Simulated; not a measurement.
# HSnGaCa, a composed functional: a self-consistent calculation at fixed positions

Program: an electronic-structure code (development build), plane waves with its own PAW datasets. The cell is a known structure type with other elements put in, at an estimated volume, with no exact symmetry. It was generated, and needn't be a real material.

## Input

Lengths are in Å, energies in eV and positions fractional. Keys for the starting density, mixing and convergence are left out.

```yaml
crystal:
  lattice:
    - [2.14076129, 3.77400644, 0.07182974]
    - [-2.16344504, 3.78710264, 0.00700342]
    - [0.07343973, 0.05156246, 5.00542269]
  atoms:
    - { symbol: H, position: [0.68949, 0.662135, 0.93012] }
    - { symbol: Sn, position: [0.314336, 0.37062, 0.451413] }
    - { symbol: Ga, position: [0.660977, 0.675139, 0.615119] }
    - { symbol: Ca, position: [0.052002, 0.967832, 0.023007] }
kpoints:
  mp_grid: { grid: [5, 5, 4], shift: [0.0, 0.5, 0.0] }
magnetization:
  spin_polarized: false
scf:
  occupations: { method: fermi_dirac, width: 0.0199 }
  lower_state_search: "off"
hamiltonian:
  pseudopotentials: { kind: paw }
  xc: { exchange: { rpw86: 0.71, slater: 0.29 }, correlation: pbe }
basis:
  ecutwfc: 420
```

## Result

- Free energy: -11601.6744 eV per cell, -2900.4186 eV per atom (its zero depends on the PAW datasets)
- Energy extrapolated to zero smearing: -11601.6744 eV per cell
- Valence electrons: 38
- k-points at the start of the run: 51
- Spin: not polarised

Electrons near each atom are the smooth valence density's integral over a sphere (radii in Å: H 0.66, Sn 1.40, Ga 1.40, Ca 1.40). The spheres may overlap, only waves up to 11 Å⁻¹ are summed, and the values aren't ionic charges.

| Atom | Electrons |
|---|---|
| H 1 | 0.69 |
| Sn 2 | 12.46 |
| Ga 3 | 12.35 |
| Ca 4 | 8.39 |

Long-wave Fourier components of the smooth valence density, as its integral over the cell times exp(-iG·r), in electrons:

| h k l | d, Å | Re | Im |
|---|---|---|---|
| 0 0 1 | 5.003 | -10.7 | 3.26 |
| 1 1 0 | 3.780 | -3.09 | -1.20 |
| 0 1 0 | 3.750 | -5.30 | 3.99 |
| 1 0 0 | 3.729 | -3.35 | -1.73 |
| 1 1 1 | 3.047 | 19.5 | -5.66 |
| 1 0 1 | 3.043 | 3.79 | -2.90 |
| 0 1 -1 | 3.023 | 20.9 | 3.19 |
| 1 1 -1 | 2.986 | 4.08 | 0.61 |
| 0 1 1 | 2.978 | 6.19 | -0.74 |
| 1 0 -1 | 2.939 | 19.2 | 3.18 |
| 0 0 2 | 2.502 | 11.5 | -5.10 |
| 1 2 0 | 2.181 | 17.4 | -2.24 |
| 2 1 0 | 2.168 | 17.2 | -1.72 |
| 1 -1 0 | 2.151 | 16.5 | 0.54 |

This state isn't known to be the ground state.
